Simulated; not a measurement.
# Ti2Cl2O2, r2SCAN +U: a self-consistent calculation at fixed positions

Program: an electronic-structure code (development build), plane waves with its own PAW datasets. The cell is strained, with displaced atoms. It was generated, and needn't be a real material.

## Input

Lengths are in Å, energies in eV and positions fractional. Keys for the starting density, mixing and convergence are left out.

```yaml
crystal:
  lattice:
    - [3.898465, 0.029231, 0.046425]
    - [0.026069, 3.434344, -0.025714]
    - [0.098363, -0.061091, 8.485443]
  atoms:
    - { symbol: Ti, position: [0.999748, 0.469783, 0.114864], spin: -1.0 }
    - { symbol: Ti, position: [0.514782, 0.96562, 0.87851], spin: -1.0 }
    - { symbol: Cl, position: [0.978915, 0.003423, 0.296555], spin: 0.6 }
    - { symbol: Cl, position: [0.426839, 0.495431, 0.708951], spin: 0.6 }
    - { symbol: O, position: [0.964312, 0.986713, 0.946745], spin: 0.6 }
    - { symbol: O, position: [0.487613, 0.542867, 0.053872], spin: 0.6 }
kpoints:
  mp_grid: { grid: [5, 5, 2], shift: [0.5, 0.5, 0.0] }
magnetization:
  spin_polarized: true
scf:
  occupations: { method: gaussian, width: 0.0375 }
  lower_state_search: "off"
hamiltonian:
  pseudopotentials: { kind: paw }
  xc: r2scan
  hubbard:
    projectors: all-electron-ortho-atomic
    sites: [{ species: Ti, l: d, u_eff: 6.3 }]
basis:
  ecutwfc: 500
```

## Result

- Free energy: -8315.5581 eV per cell, -1385.9264 eV per atom (its zero depends on the PAW datasets)
- Valence electrons: 50
- Spin: collinear
- Total spin moment of the cell: about -2.0 μB

Electrons near each atom are the smooth valence density's integral over a sphere (radii in Å: Ti 1.40, Cl 1.28, O 0.95). The spheres may overlap, only waves up to 11 Å⁻¹ are summed, and the values aren't ionic charges. The spin moments are the program's own, from other spheres that don't overlap.

| Atom | Electrons | Spin moment, μB |
|---|---|---|
| Ti 1 | 11.07 | -0.72 |
| Ti 2 | 11.31 | -0.68 |
| Cl 3 | 6.40 | 0.00 |
| Cl 4 | 6.44 | 0.00 |
| O 5 | 5.84 | 0.03 |
| O 6 | 5.81 | 0.03 |

Long-wave Fourier components of the smooth valence density, as its integral over the cell times exp(-iG·r), in electrons:

| h k l | d, Å | Re | Im |
|---|---|---|---|
| 0 0 1 | 8.483 | 23.6 | 0.36 |
| 0 0 2 | 4.242 | 1.35 | 0.35 |
| 1 0 0 | 3.897 | 0.33 | 0.09 |
| 1 0 1 | 3.574 | 1.30 | -14.0 |
| 1 0 -1 | 3.510 | -1.46 | 16.8 |
| 0 1 0 | 3.434 | 0.14 | 1.74 |
| 0 1 -1 | 3.200 | 1.53 | -3.70 |
| 0 1 1 | 3.167 | -1.91 | 7.17 |
| 1 0 2 | 2.904 | -2.05 | -3.66 |
| 1 0 -2 | 2.837 | 2.72 | 6.58 |
| 0 0 3 | 2.828 | 1.00 | -0.77 |
| 0 1 -2 | 2.689 | 1.80 | -19.7 |
| 0 1 2 | 2.650 | -2.38 | 21.8 |
| 1 1 0 | 2.596 | 0.64 | 0.05 |

This state isn't known to be the ground state.
